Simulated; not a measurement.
# P4Rh2, a composed functional: a self-consistent calculation at fixed positions

Program: an electronic-structure code (development build), plane waves with its own PAW datasets. The cell is a known structure type with other elements put in, at an estimated volume. It was generated, and needn't be a real material.

## Input

Lengths are in Å, energies in eV and positions fractional. Keys for the starting density, mixing and convergence are left out.

```yaml
crystal:
  lattice:
    - [3.85898507, 0.0, 0.0]
    - [-1.92949254, 3.34198273, 0.0]
    - [0.0, 0.0, 9.45243582]
  atoms:
    - { symbol: P, position: [0.0, 0.0, 0.38] }
    - { symbol: P, position: [0.0, 0.0, 0.62] }
    - { symbol: P, position: [0.6667, 0.3333, 0.023] }
    - { symbol: P, position: [0.3333, 0.6667, 0.977] }
    - { symbol: Rh, position: [0.6667, 0.3333, 0.306] }
    - { symbol: Rh, position: [0.3333, 0.6667, 0.694] }
kpoints:
  mp_grid: { grid: [5, 5, 2], shift: [0.0, 0.0, 0.0] }
magnetization:
  spin_polarized: false
scf:
  occupations: { method: fermi_dirac, width: 0.0131 }
  lower_state_search: "off"
hamiltonian:
  pseudopotentials: { kind: paw }
  xc: { exchange: { b88: 0.89, slater: 0.11 }, correlation: lda }
basis:
  ecutwfc: 420
```

## Result

- Free energy: -15974.7036 eV per cell, -2662.4506 eV per atom (its zero depends on the PAW datasets)
- Energy extrapolated to zero smearing: -15974.7025 eV per cell
- Valence electrons: 54
- k-points at the start of the run: 18
- Spin: not polarised

Electrons near each atom are the smooth valence density's integral over a sphere (radii in Å: P 1.39, Rh 1.40). The spheres may overlap, only waves up to 11 Å⁻¹ are summed, and the values aren't ionic charges.

| Atom | Electrons |
|---|---|
| P 1 | 4.84 |
| P 2 | 4.84 |
| P 3 | 4.64 |
| P 4 | 4.64 |
| Rh 5 | 16.32 |
| Rh 6 | 16.32 |

Long-wave Fourier components of the smooth valence density, as the integral over the cell of the density times exp(-iG·r), in electrons:

| h k l | d, Å | Re | Im |
|---|---|---|---|
| 0 0 1 | 9.452 | -8.86 | 0.00 |
| 0 0 2 | 4.726 | -14.7 | 0.00 |
| 1 0 0 | 3.342 | -9.54 | 0.00 |
| 0 1 0 | 3.342 | -9.54 | 0.00 |
| 1 -1 0 | 3.342 | -9.55 | 0.00 |
| 1 0 1 | 3.151 | 17.7 | 0.00 |
| 1 0 -1 | 3.151 | -19.5 | 0.00 |
| 0 1 1 | 3.151 | -19.5 | 0.00 |
| 0 1 -1 | 3.151 | 17.7 | 0.00 |
| 1 -1 1 | 3.151 | -19.5 | 0.00 |
| 1 -1 -1 | 3.151 | 17.7 | 0.00 |
| 0 0 3 | 3.151 | 25.3 | 0.00 |
| 1 0 2 | 2.729 | -4.07 | 0.00 |
| 1 0 -2 | 2.729 | 16.6 | 0.00 |

This state isn't known to be the ground state.
